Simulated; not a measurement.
# Fe2Ni4S8, a composed functional: a self-consistent calculation at fixed positions

Program: an electronic-structure code (development build), plane waves with its own PAW datasets. The cell is strained, with displaced atoms. It was generated, and needn't be a real material.

## Input

Lengths are in Å, energies in eV and positions fractional. Keys for the starting density, mixing and convergence are left out.

```yaml
crystal:
  lattice:
    - [-0.018027, 4.831161, 4.764109]
    - [4.902637, -0.090772, 4.836854]
    - [4.771153, 4.772422, 0.040712]
  atoms:
    - { symbol: Fe, position: [0.132005, 0.12822, 0.115475] }
    - { symbol: Fe, position: [0.874064, 0.875208, 0.877236] }
    - { symbol: Ni, position: [0.505011, 0.493549, 0.502376] }
    - { symbol: Ni, position: [0.997262, 0.503299, 0.504268] }
    - { symbol: Ni, position: [0.503033, 0.499027, 0.003229] }
    - { symbol: Ni, position: [0.496817, 0.998991, 0.495323] }
    - { symbol: S, position: [0.266244, 0.254936, 0.257567] }
    - { symbol: S, position: [0.290547, 0.735828, 0.746788] }
    - { symbol: S, position: [0.265331, 0.255476, 0.719185] }
    - { symbol: S, position: [0.738985, 0.283769, 0.741744] }
    - { symbol: S, position: [0.720004, 0.260049, 0.266486] }
    - { symbol: S, position: [0.735782, 0.741377, 0.737031] }
    - { symbol: S, position: [0.26183, 0.723112, 0.256183] }
    - { symbol: S, position: [0.742384, 0.742124, 0.276482] }
kpoints:
  mp_grid: { grid: [3, 3, 4], shift: [0.0, 0.0, 0.0] }
magnetization:
  spin_polarized: false
scf:
  occupations: { method: tetrahedron }
  lower_state_search: "off"
hamiltonian:
  pseudopotentials: { kind: paw }
  xc: { exchange: r2scan, correlation: pbe }
basis:
  ecutwfc: 500
```

## Result

- Free energy: -39600.9516 eV per cell, -2828.6394 eV per atom (its zero depends on the PAW datasets)
- Valence electrons: 152
- k-points at the start of the run: 19
- Spin: not polarised

Electrons near each atom are the smooth valence density's integral over a sphere (radii in Å: Fe 1.40, Ni 1.38, S 1.32). The spheres may overlap, only waves up to 11 Å⁻¹ are summed, and the values aren't ionic charges.

| Atom | Electrons |
|---|---|
| Fe 1 | 15.79 |
| Fe 2 | 15.68 |
| Ni 3 | 17.91 |
| Ni 4 | 17.87 |
| Ni 5 | 18.00 |
| Ni 6 | 17.97 |
| S 7 | 5.45 |
| S 8 | 5.44 |
| S 9 | 5.49 |
| S 10 | 5.43 |
| S 11 | 5.44 |
| S 12 | 5.45 |
| S 13 | 5.41 |
| S 14 | 5.47 |

Long-wave Fourier components of the smooth valence density, as its integral over the cell times exp(-iG·r), in electrons:

| h k l | d, Å | Re | Im |
|---|---|---|---|
| 0 1 0 | 5.683 | -16.0 | -0.52 |
| 1 0 0 | 5.570 | -17.3 | 0.49 |
| 1 1 1 | 5.544 | 16.5 | 0.09 |
| 0 0 1 | 5.481 | -15.0 | 0.32 |
| 1 0 1 | 4.845 | 0.30 | -0.03 |
| 0 1 1 | 4.843 | 0.73 | -0.64 |
| 1 1 0 | 4.779 | -0.99 | -0.68 |
| 1 -1 0 | 3.479 | 24.9 | -2.52 |
| 1 2 1 | 3.442 | -24.8 | 3.21 |
| 0 1 -1 | 3.413 | 24.5 | 0.55 |
| 2 1 1 | 3.392 | -24.7 | -0.59 |
| 1 1 2 | 3.374 | -24.4 | -0.83 |
| 1 0 -1 | 3.363 | 24.5 | -2.05 |
| 0 2 1 | 2.963 | -42.0 | -0.58 |

This state isn't known to be the ground state.
